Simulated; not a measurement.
# O8Re6Sr2, a composed functional: a self-consistent calculation at fixed positions

Program: an electronic-structure code (development build), plane waves with its own PAW datasets. The cell is a known structure type with other elements put in, at an estimated volume. It was generated, and needn't be a real material.

## Input

Lengths are in Å, energies in eV and positions fractional. Keys for the starting density, mixing and convergence are left out.

```yaml
crystal:
  lattice:
    - [4.8863, 0.0, 0.0]
    - [-2.44315, 4.231661, 0.0]
    - [0.0, 0.0, 9.493845]
  atoms:
    - { symbol: O, position: [0.66667, 0.33333, 0.25] }
    - { symbol: O, position: [0.33333, 0.66667, 0.75] }
    - { symbol: Re, position: [0.0, 0.0, 0.0] }
    - { symbol: Re, position: [0.0, 0.0, 0.5] }
    - { symbol: O, position: [0.66629, 0.0, 0.0] }
    - { symbol: O, position: [0.33371, 0.33371, 0.5] }
    - { symbol: O, position: [0.0, 0.66629, 0.0] }
    - { symbol: O, position: [0.66629, 0.0, 0.5] }
    - { symbol: O, position: [0.33371, 0.33371, 0.0] }
    - { symbol: O, position: [0.0, 0.66629, 0.5] }
    - { symbol: Sr, position: [0.33333, 0.66667, 0.25] }
    - { symbol: Sr, position: [0.66667, 0.33333, 0.75] }
    - { symbol: Re, position: [0.33333, 0.66667, 0.57075] }
    - { symbol: Re, position: [0.33334, 0.66667, 0.92925] }
    - { symbol: Re, position: [0.66667, 0.33333, 0.07075] }
    - { symbol: Re, position: [0.66667, 0.33334, 0.42925] }
kpoints:
  mp_grid: { grid: [4, 4, 2], shift: [0.0, 0.0, 0.5] }
magnetization:
  spin_polarized: false
scf:
  occupations: { method: fermi_dirac }
  lower_state_search: "off"
hamiltonian:
  pseudopotentials: { kind: paw }
  xc:
    exchange: { pbe: { weight: 1.0, kappa: 1.145, mu: 0.1745 } }
    correlation: lyp
basis:
  ecutwfc: 420
```

## Result

- Free energy: -76270.5335 eV per cell, -4766.9083 eV per atom (its zero depends on the PAW datasets)
- Energy extrapolated to zero smearing: -76270.3891 eV per cell
- Valence electrons: 158
- k-points at the start of the run: 4
- Spin: not polarised

Electrons near each atom are the smooth valence density's integral over a sphere (radii in Å: O 0.95, Re 1.40, Sr 1.40). The spheres may overlap, only waves up to 11 Å⁻¹ are summed, and the values aren't ionic charges.

| Atom | Electrons |
|---|---|
| O 1 | 6.18 |
| O 2 | 6.18 |
| Re 3 | 16.80 |
| Re 4 | 16.80 |
| O 5 | 6.53 |
| O 6 | 6.53 |
| O 7 | 6.53 |
| O 8 | 6.53 |
| O 9 | 6.53 |
| O 10 | 6.53 |
| Sr 11 | 8.25 |
| Sr 12 | 8.25 |
| Re 13 | 16.24 |
| Re 14 | 16.24 |
| Re 15 | 16.24 |
| Re 16 | 16.24 |

Long-wave Fourier components of the smooth valence density, as its integral over the cell times exp(-iG·r), in electrons:

| h k l | d, Å | Re | Im |
|---|---|---|---|
| 0 0 2 | 4.747 | 59.1 | 0.00 |
| 0 1 0 | 4.232 | -11.3 | 0.00 |
| 1 0 0 | 4.232 | -11.3 | 0.00 |
| 1 -1 0 | 4.232 | -11.3 | 0.00 |
| 0 1 1 | 3.865 | -13.5 | 0.00 |
| 0 1 -1 | 3.865 | 13.5 | 0.00 |
| 1 0 1 | 3.865 | 13.5 | 0.00 |
| 1 0 -1 | 3.865 | -13.5 | 0.00 |
| 1 -1 1 | 3.865 | -13.5 | 0.00 |
| 1 -1 -1 | 3.865 | 13.5 | 0.00 |
| 0 1 2 | 3.159 | 15.7 | 0.00 |
| 0 1 -2 | 3.159 | 15.7 | 0.00 |
| 1 0 2 | 3.159 | 15.7 | 0.00 |
| 1 0 -2 | 3.159 | 15.7 | 0.00 |

This state isn't known to be the ground state.
